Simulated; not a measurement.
# Ge8Ca16, r2SCAN: a self-consistent calculation at fixed positions

Program: an electronic-structure code (development build), plane waves with its own PAW datasets. The cell is a crystal's, with a point defect. It was generated, and needn't be a real material.

## Input

Lengths are in Å, energies in eV and positions fractional. Keys for the starting density, mixing and convergence are left out.

```yaml
crystal:
  lattice:
    - [8.091291, 4.655809, -0.017945]
    - [-5.374249, 9.277072, 0.049741]
    - [-0.027876, 0.021301, 6.985172]
  atoms:
    - { symbol: Ge, position: [0.155719, 0.272918, 0.292985] }
    - { symbol: Ge, position: [0.18232, 0.7447, 0.277517] }
    - { symbol: Ge, position: [0.654166, 0.998766, 0.29944] }
    - { symbol: Ca, position: [0.685944, 0.490174, 0.27418] }
    - { symbol: Ge, position: [0.334032, 0.498377, 0.760458] }
    - { symbol: Ge, position: [0.343747, 0.989704, 0.772138] }
    - { symbol: Ge, position: [0.835172, 0.241525, 0.782594] }
    - { symbol: Ge, position: [0.824369, 0.754509, 0.777952] }
    - { symbol: Ge, position: [0.003302, 0.002644, 0.029528] }
    - { symbol: Ca, position: [0.004327, 0.48426, 0.021557] }
    - { symbol: Ca, position: [0.496462, 0.758873, 0.023263] }
    - { symbol: Ca, position: [0.491696, 0.244832, 0.02996] }
    - { symbol: Ca, position: [0.997164, 0.011957, 0.539011] }
    - { symbol: Ca, position: [0.000669, 0.500146, 0.505567] }
    - { symbol: Ca, position: [0.505472, 0.746399, 0.524517] }
    - { symbol: Ca, position: [0.494668, 0.242781, 0.535629] }
    - { symbol: Ca, position: [0.165807, 0.243704, 0.795192] }
    - { symbol: Ca, position: [0.161578, 0.761792, 0.798795] }
    - { symbol: Ca, position: [0.666077, 0.002489, 0.810925] }
    - { symbol: Ca, position: [0.655934, 0.505356, 0.794191] }
    - { symbol: Ca, position: [0.34387, 0.506273, 0.286394] }
    - { symbol: Ca, position: [0.321892, 0.000395, 0.294259] }
    - { symbol: Ca, position: [0.831036, 0.252504, 0.289044] }
    - { symbol: Ca, position: [0.829522, 0.749497, 0.309873] }
kpoints:
  mp_grid: { grid: [2, 2, 3], shift: [0.5, 0.5, 0.0] }
magnetization:
  spin_polarized: false
scf:
  occupations: { method: gaussian, width: 0.0601 }
  lower_state_search: "off"
hamiltonian:
  pseudopotentials: { kind: paw }
  xc: r2scan
basis:
  ecutwfc: 500
```

## Result

- Free energy: -63577.8256 eV per cell, -2649.0761 eV per atom (its zero depends on the PAW datasets)
- Energy extrapolated to zero smearing: -63577.8185 eV per cell
- Valence electrons: 272
- k-points at the start of the run: 6
- Spin: not polarised

Electrons near each atom are the smooth valence density's integral over a sphere (radii in Å: Ge 1.40, Ca 1.40). The spheres may overlap, only waves up to 11 Å⁻¹ are summed, and the values aren't ionic charges.

| Atom | Electrons |
|---|---|
| Ge 1 | 12.80 |
| Ge 2 | 12.78 |
| Ge 3 | 12.77 |
| Ca 4 | 8.56 |
| Ge 5 | 12.77 |
| Ge 6 | 12.82 |
| Ge 7 | 12.75 |
| Ge 8 | 12.77 |
| Ge 9 | 12.49 |
| Ca 10 | 8.40 |
| Ca 11 | 8.39 |
| Ca 12 | 8.39 |
| Ca 13 | 8.31 |
| Ca 14 | 8.43 |
| Ca 15 | 8.38 |
| Ca 16 | 8.36 |
| Ca 17 | 8.39 |
| Ca 18 | 8.37 |
| Ca 19 | 8.41 |
| Ca 20 | 8.44 |
| Ca 21 | 8.46 |
| Ca 22 | 8.39 |
| Ca 23 | 8.46 |
| Ca 24 | 8.42 |

Long-wave Fourier components of the smooth valence density, as the integral over the cell of the density times exp(-iG·r), in electrons:

| h k l | d, Å | Re | Im |
|---|---|---|---|
| 0 1 0 | 10.721 | 8.94 | -0.93 |
| 1 0 0 | 9.335 | 4.14 | -4.09 |
| 1 -1 0 | 7.050 | -0.97 | 9.62 |
| 1 1 0 | 7.030 | 0.72 | 0.14 |
| 0 0 1 | 6.985 | 1.88 | 3.74 |
| 0 1 1 | 5.877 | 4.17 | 0.16 |
| 0 1 -1 | 5.828 | 5.53 | -0.95 |
| 1 0 -1 | 5.603 | 8.77 | 5.43 |
| 1 0 1 | 5.582 | -0.06 | -3.71 |
| 0 2 0 | 5.361 | 0.23 | 3.68 |
| 1 -1 -1 | 4.984 | -0.85 | -9.65 |
| 1 1 1 | 4.963 | 9.59 | 0.54 |
| 1 1 -1 | 4.947 | 5.48 | -5.07 |
| 1 -1 1 | 4.940 | 7.24 | 5.39 |

This state isn't known to be the ground state.
